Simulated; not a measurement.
# As2Zn2CuO8, PBE: a self-consistent calculation at fixed positions

Program: an electronic-structure code (development build), plane waves with its own PAW datasets. The cell is strained, with displaced atoms. It was generated, and needn't be a real material.

## Input

Lengths are in Å, energies in eV and positions fractional. Keys for the starting density, mixing and convergence are left out.

```yaml
crystal:
  lattice:
    - [5.070159, 0.025366, 0.028359]
    - [0.412384, 6.415133, -0.096076]
    - [-1.968993, -1.725315, 4.587733]
  atoms:
    - { symbol: As, position: [0.873746, 0.257938, 0.126619] }
    - { symbol: As, position: [0.113625, 0.709549, 0.891088] }
    - { symbol: Zn, position: [0.246887, 0.190132, 0.778445] }
    - { symbol: Zn, position: [0.782893, 0.793485, 0.232077] }
    - { symbol: Cu, position: [0.521851, 0.535328, 0.509116] }
    - { symbol: O, position: [0.613363, 0.157667, 0.843707] }
    - { symbol: O, position: [0.327519, 0.852469, 0.198876] }
    - { symbol: O, position: [0.168822, 0.346601, 0.086031] }
    - { symbol: O, position: [0.819329, 0.689934, 0.886084] }
    - { symbol: O, position: [0.752631, 0.492217, 0.296687] }
    - { symbol: O, position: [0.294726, 0.492395, 0.703325] }
    - { symbol: O, position: [0.926316, 0.111328, 0.324656] }
    - { symbol: O, position: [0.060895, 0.866589, 0.636522] }
kpoints:
  mp_grid: { grid: [4, 3, 4], shift: [0.5, 0.0, 0.0] }
magnetization:
  spin_polarized: false
scf:
  occupations: { method: fermi_dirac }
  lower_state_search: "off"
hamiltonian:
  pseudopotentials: { kind: paw }
  xc: pbe
basis:
  ecutwfc: 420
```

## Result

- Free energy: -27505.3107 eV per cell, -2115.7931 eV per atom (its zero depends on the PAW datasets)
- Energy extrapolated to zero smearing: -27505.2470 eV per cell
- Valence electrons: 121
- k-points at the start of the run: 24
- Spin: not polarised

Electrons near each atom are the smooth valence density's integral over a sphere (radii in Å: As 1.40, Zn 1.40, Cu 1.40, O 0.95). The spheres may overlap, only waves up to 11 Å⁻¹ are summed, and the values aren't ionic charges.

| Atom | Electrons |
|---|---|
| As 1 | 17.87 |
| As 2 | 17.46 |
| Zn 3 | 12.39 |
| Zn 4 | 11.94 |
| Cu 5 | 18.97 |
| O 6 | 6.06 |
| O 7 | 5.89 |
| O 8 | 5.82 |
| O 9 | 6.17 |
| O 10 | 5.91 |
| O 11 | 5.72 |
| O 12 | 5.92 |
| O 13 | 5.69 |

Long-wave Fourier components of the smooth valence density, as its integral over the cell times exp(-iG·r), in electrons:

| h k l | d, Å | Re | Im |
|---|---|---|---|
| 0 1 0 | 5.974 | -16.0 | 4.19 |
| 1 0 0 | 4.698 | 10.1 | 2.29 |
| 0 0 1 | 4.572 | 8.21 | -0.72 |
| 0 1 -1 | 4.508 | 13.0 | -2.99 |
| 1 0 -1 | 4.129 | -5.47 | 3.09 |
| 1 1 -1 | 3.911 | 4.27 | 12.4 |
| 1 -1 0 | 3.836 | 17.1 | -1.97 |
| 1 1 0 | 3.565 | 13.7 | -0.90 |
| 0 1 1 | 3.123 | 9.89 | -7.29 |
| 0 2 -1 | 3.062 | -55.1 | 1.13 |
| 1 -1 -1 | 3.043 | -40.2 | -3.68 |
| 0 2 0 | 2.987 | -17.2 | -9.16 |
| 1 -1 1 | 2.844 | -10.4 | 2.71 |
| 1 0 1 | 2.799 | 45.6 | -7.17 |

This state isn't known to be the ground state.
